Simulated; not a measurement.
# Cu2Si2Pr, a composed functional: a self-consistent calculation at fixed positions

Program: an electronic-structure code (development build), plane waves with its own PAW datasets. The cell is a known structure type with other elements put in, then strained and with its atoms displaced. It was generated, and needn't be a real material.

## Input

Lengths are in Å, energies in eV and positions fractional. Keys for the starting density, mixing and convergence are left out.

```yaml
crystal:
  lattice:
    - [0.016525, 4.030606, -0.028335]
    - [3.959047, 0.016525, 0.090721]
    - [1.872211, 2.059664, -5.28088]
  atoms:
    - { symbol: Cu, position: [0.755451, 0.290202, 0.498468] }
    - { symbol: Cu, position: [0.252363, 0.721956, 0.465841] }
    - { symbol: Si, position: [0.440755, 0.340078, 0.224446] }
    - { symbol: Si, position: [0.674609, 0.579806, 0.769294] }
    - { symbol: Pr, position: [0.994899, 0.995355, 0.002977] }
kpoints:
  mp_grid: { grid: [5, 5, 4], shift: [0.0, 0.0, 0.0] }
magnetization:
  spin_polarized: false
scf:
  occupations: { method: fermi_dirac }
  lower_state_search: "off"
hamiltonian:
  pseudopotentials: { kind: paw }
  xc: { exchange: { rpw86: 0.41, b88: 0.59 }, correlation: pbe }
basis:
  ecutwfc: 420
```

## Result

- Free energy: -21543.7541 eV per cell, -4308.7508 eV per atom (its zero depends on the PAW datasets)
- Energy extrapolated to zero smearing: -21543.5495 eV per cell
- Valence electrons: 59
- k-points at the start of the run: 51
- Spin: not polarised

Electrons near each atom are the smooth valence density's integral over a sphere (radii in Å: Cu 1.40, Si 1.40, Pr 1.40). The spheres may overlap, only waves up to 11 Å⁻¹ are summed, and the values aren't ionic charges.

| Atom | Electrons |
|---|---|
| Cu 1 | 18.81 |
| Cu 2 | 18.79 |
| Si 3 | 3.64 |
| Si 4 | 3.62 |
| Pr 5 | 10.50 |

Long-wave Fourier components of the smooth valence density, as the integral over the cell of the density times exp(-iG·r), in electrons:

| h k l | d, Å | Re | Im |
|---|---|---|---|
| 0 0 1 | 5.308 | -23.8 | -4.02 |
| 1 0 1 | 3.786 | 1.18 | 0.78 |
| 0 1 0 | 3.763 | -2.00 | -0.21 |
| 1 0 0 | 3.750 | 5.12 | 1.24 |
| 0 1 1 | 3.654 | 14.3 | 0.04 |
| 1 1 1 | 2.836 | -20.0 | -1.29 |
| 1 -1 0 | 2.811 | -21.3 | -1.43 |
| 0 1 -1 | 2.698 | 8.64 | -0.04 |
| 1 0 2 | 2.678 | 11.2 | 0.91 |
| 0 0 2 | 2.654 | 29.3 | 5.73 |
| 1 0 -1 | 2.641 | 7.77 | -0.40 |
| 0 1 2 | 2.581 | -5.89 | -1.89 |
| 1 -1 1 | 2.528 | 30.6 | 3.20 |
| 1 1 0 | 2.524 | 30.2 | -1.38 |

This state isn't known to be the ground state. Spin polarisation was switched off, and a magnetic state may lie much lower.
